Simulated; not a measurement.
# Pd10Sc5Ga5Cs5Cl5, PBE: a self-consistent calculation at fixed positions

Program: an electronic-structure code (development build), plane waves with its own PAW datasets. The cell is a stack of two films. It was generated, and needn't be a real material.

## Input

Lengths are in Å, energies in eV and positions fractional. Keys for the starting density, mixing and convergence are left out.

```yaml
crystal:
  lattice:
    - [4.817022, 0.138382, -0.047783]
    - [2.288668, -3.868708, -0.135464]
    - [-0.394838, 1.064557, 38.060415]
  atoms:
    - { symbol: Pd, position: [0.271423, 0.632503, 0.013088] }
    - { symbol: Pd, position: [0.594091, 0.94336, 0.098764] }
    - { symbol: Pd, position: [0.966331, 0.251486, 0.186449] }
    - { symbol: Pd, position: [0.306671, 0.581311, 0.278051] }
    - { symbol: Pd, position: [0.626991, 0.923444, 0.374759] }
    - { symbol: Pd, position: [0.920188, 0.319375, 0.055555] }
    - { symbol: Pd, position: [0.305409, 0.590268, 0.148755] }
    - { symbol: Pd, position: [0.612021, 0.995691, 0.230324] }
    - { symbol: Pd, position: [0.889302, 0.319499, 0.322543] }
    - { symbol: Pd, position: [0.320408, 0.586225, 0.42031] }
    - { symbol: Sc, position: [0.635925, 0.88714, 0.03513] }
    - { symbol: Sc, position: [0.95015, 0.267799, 0.125021] }
    - { symbol: Sc, position: [0.222639, 0.64076, 0.213574] }
    - { symbol: Sc, position: [0.597539, 0.946521, 0.304494] }
    - { symbol: Sc, position: [0.944525, 0.322773, 0.388722] }
    - { symbol: Ga, position: [0.296531, 0.671959, 0.080492] }
    - { symbol: Ga, position: [0.689373, 0.888489, 0.172028] }
    - { symbol: Ga, position: [0.958175, 0.263627, 0.263355] }
    - { symbol: Ga, position: [0.335384, 0.576382, 0.350652] }
    - { symbol: Ga, position: [0.62277, 0.940411, 0.435921] }
    - { symbol: Cs, position: [0.112058, 0.043716, 0.486595] }
    - { symbol: Cs, position: [0.453753, 0.377862, 0.594246] }
    - { symbol: Cs, position: [0.813317, 0.683099, 0.69775] }
    - { symbol: Cs, position: [0.142615, 0.028699, 0.81147] }
    - { symbol: Cs, position: [0.513365, 0.345757, 0.917612] }
    - { symbol: Cl, position: [0.775367, 0.725535, 0.540097] }
    - { symbol: Cl, position: [0.164949, 0.008549, 0.645891] }
    - { symbol: Cl, position: [0.459131, 0.355718, 0.757542] }
    - { symbol: Cl, position: [0.79857, 0.685017, 0.864079] }
    - { symbol: Cl, position: [0.132053, 0.041656, 0.971104] }
kpoints:
  mp_grid: { grid: [4, 5, 1], shift: [0.0, 0.0, 0.0] }
magnetization:
  spin_polarized: false
scf:
  occupations: { method: fermi_dirac }
  lower_state_search: "off"
hamiltonian:
  pseudopotentials: { kind: paw }
  xc: pbe
basis:
  ecutwfc: 420
```

## Result

- Free energy: -133101.6883 eV per cell, -4436.7229 eV per atom (its zero depends on the PAW datasets)
- Energy extrapolated to zero smearing: -133101.5041 eV per cell
- Valence electrons: 380
- k-points at the start of the run: 11
- Spin: not polarised

Electrons near each atom are the smooth valence density's integral over a sphere (radii in Å: Pd 1.40, Sc 1.40, Ga 1.40, Cs 1.40, Cl 1.28). The spheres may overlap, only waves up to 11 Å⁻¹ are summed, and the values aren't ionic charges.

| Atom | Electrons |
|---|---|
| Pd 1 | 17.36 |
| Pd 2 | 17.45 |
| Pd 3 | 17.50 |
| Pd 4 | 17.41 |
| Pd 5 | 17.54 |
| Pd 6 | 17.34 |
| Pd 7 | 17.39 |
| Pd 8 | 17.50 |
| Pd 9 | 17.59 |
| Pd 10 | 17.34 |
| Sc 11 | 9.76 |
| Sc 12 | 9.81 |
| Sc 13 | 9.88 |
| Sc 14 | 9.69 |
| Sc 15 | 9.72 |
| Ga 16 | 12.24 |
| Ga 17 | 12.40 |
| Ga 18 | 12.25 |
| Ga 19 | 12.09 |
| Ga 20 | 12.16 |
| Cs 21 | 6.74 |
| Cs 22 | 6.72 |
| Cs 23 | 6.70 |
| Cs 24 | 6.71 |
| Cs 25 | 6.71 |
| Cl 26 | 6.23 |
| Cl 27 | 6.25 |
| Cl 28 | 6.22 |
| Cl 29 | 6.24 |
| Cl 30 | 6.25 |

Long-wave Fourier components of the smooth valence density, as its integral over the cell times exp(-iG·r), in electrons:

| h k l | d, Å | Re | Im |
|---|---|---|---|
| 0 0 1 | 38.008 | 28.1 | -160 |
| 0 0 2 | 19.004 | -24.4 | -11.3 |
| 0 0 3 | 12.669 | 19.5 | -40.8 |
| 0 0 4 | 9.502 | -20.5 | -12.4 |
| 0 0 5 | 7.602 | 19.1 | -16.1 |
| 0 0 6 | 6.335 | -9.40 | -19.5 |
| 0 0 7 | 5.430 | 7.13 | -8.23 |
| 0 0 8 | 4.751 | -13.4 | -22.8 |
| 0 0 9 | 4.223 | -7.73 | 8.18 |
| 1 0 0 | 4.216 | -15.8 | -1.83 |
| 1 0 1 | 4.195 | 16.5 | -3.14 |
| 1 0 -1 | 4.186 | 3.23 | -15.0 |
| 1 0 2 | 4.125 | -11.5 | -23.0 |
| 1 0 -2 | 4.107 | -5.17 | 0.90 |

This state isn't known to be the ground state.
